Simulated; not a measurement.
# FeHo6Bi2, PBE: a self-consistent calculation at fixed positions

Program: an electronic-structure code (development build), plane waves with its own PAW datasets. The cell matches entry 1531866 of the Crystallography Open Database, at 0.967 times its volume per atom.

## Input

Lengths are in Å, energies in eV and positions fractional. Keys for the starting density, mixing and convergence are left out.

```yaml
crystal:
  lattice:
    - [8.12212971, 0.0, 0.0]
    - [-4.06106486, 7.03397399, 0.0]
    - [0.0, 0.0, 4.11397292]
  atoms:
    - { symbol: Fe, position: [0.0, 0.0, 0.5], spin: 4.0 }
    - { symbol: Ho, position: [0.235, 0.0, 0.0], spin: 4.0 }
    - { symbol: Ho, position: [0.765, 0.765, 0.0], spin: 4.0 }
    - { symbol: Ho, position: [0.0, 0.235, 0.0], spin: 4.0 }
    - { symbol: Ho, position: [0.601, 0.0, 0.5], spin: 4.0 }
    - { symbol: Ho, position: [0.399, 0.399, 0.5], spin: 4.0 }
    - { symbol: Ho, position: [0.0, 0.601, 0.5], spin: 4.0 }
    - { symbol: Bi, position: [0.3333, 0.6667, 0.0] }
    - { symbol: Bi, position: [0.6667, 0.3333, 0.0] }
kpoints:
  mp_grid: { grid: [3, 3, 5], shift: [0.0, 0.0, 0.5] }
magnetization:
  spin_polarized: true
scf:
  occupations: { method: fermi_dirac, width: 0.0818 }
hamiltonian:
  pseudopotentials: { kind: paw }
  xc: pbe
basis:
  ecutwfc: 420
```

## Result

- Free energy: -97192.8403 eV per cell, -10799.2045 eV per atom (its zero depends on the PAW datasets)
- Energy extrapolated to zero smearing: -97192.6093 eV per cell
- Valence electrons: 172
- k-points at the start of the run: 23 (the crystal's symmetry wasn't imposed)
- Spin: collinear
- Total spin moment of the cell: about 22.2 μB

Electrons near each atom are the smooth valence density's integral over a sphere (radii in Å: Fe 1.40, Ho 1.40, Bi 1.40). The spheres may overlap, only waves up to 11 Å⁻¹ are summed, and the values aren't ionic charges. The spin moments are the program's own, from other spheres that don't overlap.

| Atom | Electrons | Spin moment, μB |
|---|---|---|
| Fe 1 | 15.63 | -1.44 |
| Ho 2 | 18.98 | 3.74 |
| Ho 3 | 18.98 | 3.74 |
| Ho 4 | 18.98 | 3.74 |
| Ho 5 | 18.90 | 3.64 |
| Ho 6 | 18.90 | 3.65 |
| Ho 7 | 18.90 | 3.64 |
| Bi 8 | 13.12 | 0.01 |
| Bi 9 | 13.12 | 0.00 |

Long-wave Fourier components of the smooth valence density, as its integral over the cell times exp(-iG·r), in electrons:

| h k l | d, Å | Re | Im |
|---|---|---|---|
| 0 1 0 | 7.034 | 12.9 | 0.00 |
| 1 -1 0 | 7.034 | 12.9 | 0.00 |
| 1 0 0 | 7.034 | 12.9 | 0.00 |
| 0 0 1 | 4.114 | 7.55 | 0.00 |
| 1 -2 0 | 4.061 | 0.26 | 5.43 |
| 1 1 0 | 4.061 | 0.26 | 5.43 |
| 2 -1 0 | 4.061 | 0.26 | -5.43 |
| 0 1 1 | 3.551 | 5.04 | 0.00 |
| 0 1 -1 | 3.551 | 5.05 | 0.00 |
| 1 -1 1 | 3.551 | 5.04 | 0.00 |
| 1 -1 -1 | 3.551 | 5.03 | 0.00 |
| 1 0 1 | 3.551 | 5.04 | 0.00 |
| 1 0 -1 | 3.551 | 5.05 | 0.00 |
| 0 2 0 | 3.517 | 12.5 | 0.00 |

This state isn't known to be the ground state. An open f shell has many self-consistent states, and a run often ends in a higher one.
